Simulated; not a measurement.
# Be2S2O4Cl6, a composed functional: a self-consistent calculation at fixed positions

Program: an electronic-structure code (development build), plane waves with its own PAW datasets. The cell is a known structure type with other elements put in, at an estimated volume. It was generated, and needn't be a real material.

## Input

Lengths are in Å, energies in eV and positions fractional. Keys for the starting density, mixing and convergence are left out.

```yaml
crystal:
  lattice:
    - [6.07559, 0.0, 0.0]
    - [-2.379652, 6.81389, 0.0]
    - [-2.194429, -1.361971, 7.226339]
  atoms:
    - { symbol: Be, position: [0.29391, 0.80173, 0.15625] }
    - { symbol: Be, position: [0.70609, 0.19827, 0.84375] }
    - { symbol: S, position: [0.38633, 0.75372, 0.77283] }
    - { symbol: S, position: [0.61367, 0.24628, 0.22717] }
    - { symbol: O, position: [0.382, 0.7677, 0.9637] }
    - { symbol: O, position: [0.618, 0.2323, 0.0363] }
    - { symbol: O, position: [0.5814, 0.9379, 0.7692] }
    - { symbol: O, position: [0.4186, 0.0621, 0.2308] }
    - { symbol: Cl, position: [0.46215, 0.67201, 0.35508] }
    - { symbol: Cl, position: [0.53785, 0.32799, 0.64492] }
    - { symbol: Cl, position: [0.91884, 0.71687, 0.08914] }
    - { symbol: Cl, position: [0.08116, 0.28313, 0.91086] }
    - { symbol: Cl, position: [0.07711, 0.79712, 0.63785] }
    - { symbol: Cl, position: [0.92289, 0.20288, 0.36215] }
kpoints:
  mp_grid: { grid: [4, 3, 3], shift: [0.5, 0.0, 0.0] }
magnetization:
  spin_polarized: false
scf:
  occupations: { method: fermi_dirac }
  lower_state_search: "off"
hamiltonian:
  pseudopotentials: { kind: paw }
  xc: { exchange: r2scan, correlation: pbe }
basis:
  ecutwfc: 500
```

## Result

- Free energy: -10778.2332 eV per cell, -769.8738 eV per atom (its zero depends on the PAW datasets)
- Energy extrapolated to zero smearing: -10778.0358 eV per cell
- Valence electrons: 82
- k-points at the start of the run: 18
- Spin: not polarised

Electrons near each atom are the smooth valence density's integral over a sphere (radii in Å: Be 1.31, S 1.32, O 0.95, Cl 1.28). The spheres may overlap, only waves up to 11 Å⁻¹ are summed, and the values aren't ionic charges.

| Atom | Electrons |
|---|---|
| Be 1 | 2.64 |
| Be 2 | 2.64 |
| S 3 | 7.81 |
| S 4 | 7.81 |
| O 5 | 5.99 |
| O 6 | 5.99 |
| O 7 | 5.99 |
| O 8 | 5.99 |
| Cl 9 | 6.17 |
| Cl 10 | 6.17 |
| Cl 11 | 6.18 |
| Cl 12 | 6.18 |
| Cl 13 | 6.30 |
| Cl 14 | 6.30 |

Long-wave Fourier components of the smooth valence density, as its integral over the cell times exp(-iG·r), in electrons:

| h k l | d, Å | Re | Im |
|---|---|---|---|
| 0 0 1 | 7.226 | 10.5 | 0.00 |
| 0 1 0 | 6.696 | 8.05 | 0.00 |
| 0 1 -1 | 5.439 | 9.58 | 0.00 |
| 1 0 0 | 5.416 | -16.0 | 0.00 |
| 1 -1 0 | 5.259 | -18.9 | 0.00 |
| 1 0 -1 | 5.241 | -6.22 | 0.00 |
| 1 -1 -1 | 4.656 | -2.90 | 0.00 |
| 0 1 1 | 4.513 | -5.13 | 0.00 |
| 1 -1 1 | 3.938 | -12.4 | 0.00 |
| 1 0 1 | 3.778 | 1.54 | 0.00 |
| 1 1 -1 | 3.745 | -5.20 | 0.00 |
| 0 0 2 | 3.613 | -6.89 | 0.00 |
| 1 1 0 | 3.612 | 7.14 | 0.00 |
| 1 0 -2 | 3.603 | 6.97 | 0.00 |

This state isn't known to be the ground state.
